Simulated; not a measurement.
# Ta2B2La, PBE0: a self-consistent calculation at fixed positions

Program: an electronic-structure code (development build), plane waves with its own PAW datasets. The cell is a known structure type with other elements put in, then strained and with its atoms displaced. It was generated, and needn't be a real material.

## Input

Lengths are in Å, energies in eV and positions fractional. Keys for the starting density, mixing and convergence are left out.

```yaml
crystal:
  lattice:
    - [0.025618, 3.979712, 0.00645]
    - [3.970596, 0.025618, 0.016874]
    - [1.976345, 1.994346, -5.200591]
  atoms:
    - { symbol: Ta, position: [0.717151, 0.254723, 0.512657] }
    - { symbol: Ta, position: [0.237073, 0.734307, 0.494842] }
    - { symbol: B, position: [0.36852, 0.383364, 0.231947] }
    - { symbol: B, position: [0.611543, 0.62857, 0.748366] }
    - { symbol: La, position: [0.005714, 0.025798, 0.9803] }
kpoints:
  mp_grid: { grid: [3, 3, 2], shift: [0, 0, 0] }
magnetization:
  spin_polarized: false
scf:
  occupations: { method: fermi_dirac }
hamiltonian:
  pseudopotentials: { kind: paw }
  xc: pbe0
basis:
  ecutwfc: 420
```

## Result

The hybrid ran on the mesh above. Its free energy and density were then corrected to a 5×5×4 mesh, by adding the change that a PBE run showed between the two meshes.

- Free energy: -26426.0602 eV per cell, -5285.2120 eV per atom (its zero depends on the PAW datasets)
- Valence electrons: 43
- k-points at the start of the run: 10
- Spin: not polarised

Electrons near each atom are the smooth valence density's integral over a sphere (radii in Å: Ta 1.40, B 1.15, La 1.40). The spheres may overlap, only waves up to 11 Å⁻¹ are summed, and the values aren't ionic charges.

| Atom | Electrons |
|---|---|
| Ta 1 | 11.45 |
| Ta 2 | 11.44 |
| B 3 | 2.69 |
| B 4 | 2.84 |
| La 5 | 8.27 |

Long-wave Fourier components of the smooth valence density, as its integral over the cell times exp(-iG·r), in electrons:

| h k l | d, Å | Re | Im |
|---|---|---|---|
| 0 0 1 | 5.212 | -12.5 | 1.43 |
| 1 0 0 | 3.722 | 1.75 | -0.51 |
| 0 1 0 | 3.721 | 1.67 | -0.82 |
| 1 0 1 | 3.714 | 2.86 | 0.15 |
| 0 1 1 | 3.700 | 4.71 | -0.26 |
| 1 1 1 | 2.829 | -5.89 | -1.92 |
| 1 -1 0 | 2.793 | -5.77 | -0.60 |
| 0 1 -1 | 2.626 | 4.63 | -0.98 |
| 1 0 -1 | 2.621 | 5.82 | -0.23 |
| 1 0 2 | 2.613 | 4.95 | 0.92 |
| 0 0 2 | 2.606 | 11.5 | -0.11 |
| 0 1 2 | 2.604 | 2.54 | 0.37 |
| 1 1 0 | 2.495 | 12.7 | 1.24 |
| 1 1 2 | 2.478 | 12.7 | 1.50 |

This state isn't known to be the ground state.
